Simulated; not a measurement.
# Tl4Zr2S6Ga, r2SCAN: a self-consistent calculation at fixed positions

Program: an electronic-structure code (development build), plane waves with its own PAW datasets. The cell is a crystal's, with a point defect. It was generated, and needn't be a real material.

## Input

Lengths are in Å, energies in eV and positions fractional. Keys for the starting density, mixing and convergence are left out.

```yaml
crystal:
  lattice:
    - [8.131589, 0.027969, 0.011947]
    - [0.013303, 3.943883, -0.004059]
    - [-1.358022, -0.015709, 10.558725]
  atoms:
    - { symbol: Tl, position: [0.067552, 0.250404, 0.660153] }
    - { symbol: Tl, position: [0.930029, 0.752594, 0.341929] }
    - { symbol: Tl, position: [0.750645, 0.259587, 0.000783] }
    - { symbol: Tl, position: [0.245393, 0.751266, 0.993478] }
    - { symbol: Zr, position: [0.412611, 0.250499, 0.337127] }
    - { symbol: Zr, position: [0.587202, 0.756143, 0.665094] }
    - { symbol: S, position: [0.138557, 0.259524, 0.193892] }
    - { symbol: S, position: [0.859313, 0.747448, 0.807688] }
    - { symbol: S, position: [0.454677, 0.248268, 0.7883] }
    - { symbol: S, position: [0.544522, 0.74339, 0.210906] }
    - { symbol: S, position: [0.689957, 0.239946, 0.512174] }
    - { symbol: S, position: [0.3059, 0.758747, 0.485207] }
    - { symbol: Ga, position: [0.720685, 0.267018, 0.226787] }
kpoints:
  mp_grid: { grid: [3, 5, 2], shift: [0.0, 0.0, 0.5] }
magnetization:
  spin_polarized: false
scf:
  occupations: { method: cold, width: 0.1764 }
  lower_state_search: "off"
hamiltonian:
  pseudopotentials: { kind: paw }
  xc: r2scan
basis:
  ecutwfc: 500
```

## Result

- Free energy: -63460.7621 eV per cell, -4881.5971 eV per atom (its zero depends on the PAW datasets)
- Energy extrapolated to zero smearing: -63460.7482 eV per cell
- Valence electrons: 125
- k-points at the start of the run: 15
- Spin: not polarised

Electrons near each atom are the smooth valence density's integral over a sphere (radii in Å: Tl 1.40, Zr 1.40, S 1.32, Ga 1.40). The spheres may overlap, only waves up to 11 Å⁻¹ are summed, and the values aren't ionic charges.

| Atom | Electrons |
|---|---|
| Tl 1 | 11.13 |
| Tl 2 | 11.23 |
| Tl 3 | 11.25 |
| Tl 4 | 11.14 |
| Zr 5 | 9.83 |
| Zr 6 | 9.74 |
| S 7 | 5.27 |
| S 8 | 5.27 |
| S 9 | 5.29 |
| S 10 | 5.46 |
| S 11 | 5.34 |
| S 12 | 5.32 |
| Ga 13 | 12.26 |

Long-wave Fourier components of the smooth valence density, as its integral over the cell times exp(-iG·r), in electrons:

| h k l | d, Å | Re | Im |
|---|---|---|---|
| 0 0 1 | 10.561 | -3.05 | -11.9 |
| 1 0 0 | 8.067 | -5.92 | 12.0 |
| 1 0 -1 | 6.840 | -3.94 | -0.36 |
| 1 0 1 | 6.053 | 6.84 | 3.72 |
| 0 0 2 | 5.280 | -13.6 | -1.98 |
| 1 0 -2 | 4.698 | -0.65 | -10.9 |
| 1 0 2 | 4.183 | 3.95 | -9.49 |
| 2 0 0 | 4.033 | -9.73 | -3.98 |
| 0 1 0 | 3.944 | -1.11 | -10.4 |
| 2 0 -1 | 3.937 | -30.2 | -10.5 |
| 0 1 -1 | 3.697 | 6.33 | -2.89 |
| 0 1 1 | 3.692 | -8.99 | 0.17 |
| 2 0 1 | 3.619 | -12.6 | 8.06 |
| 1 1 0 | 3.552 | 11.0 | 0.76 |

This state isn't known to be the ground state.
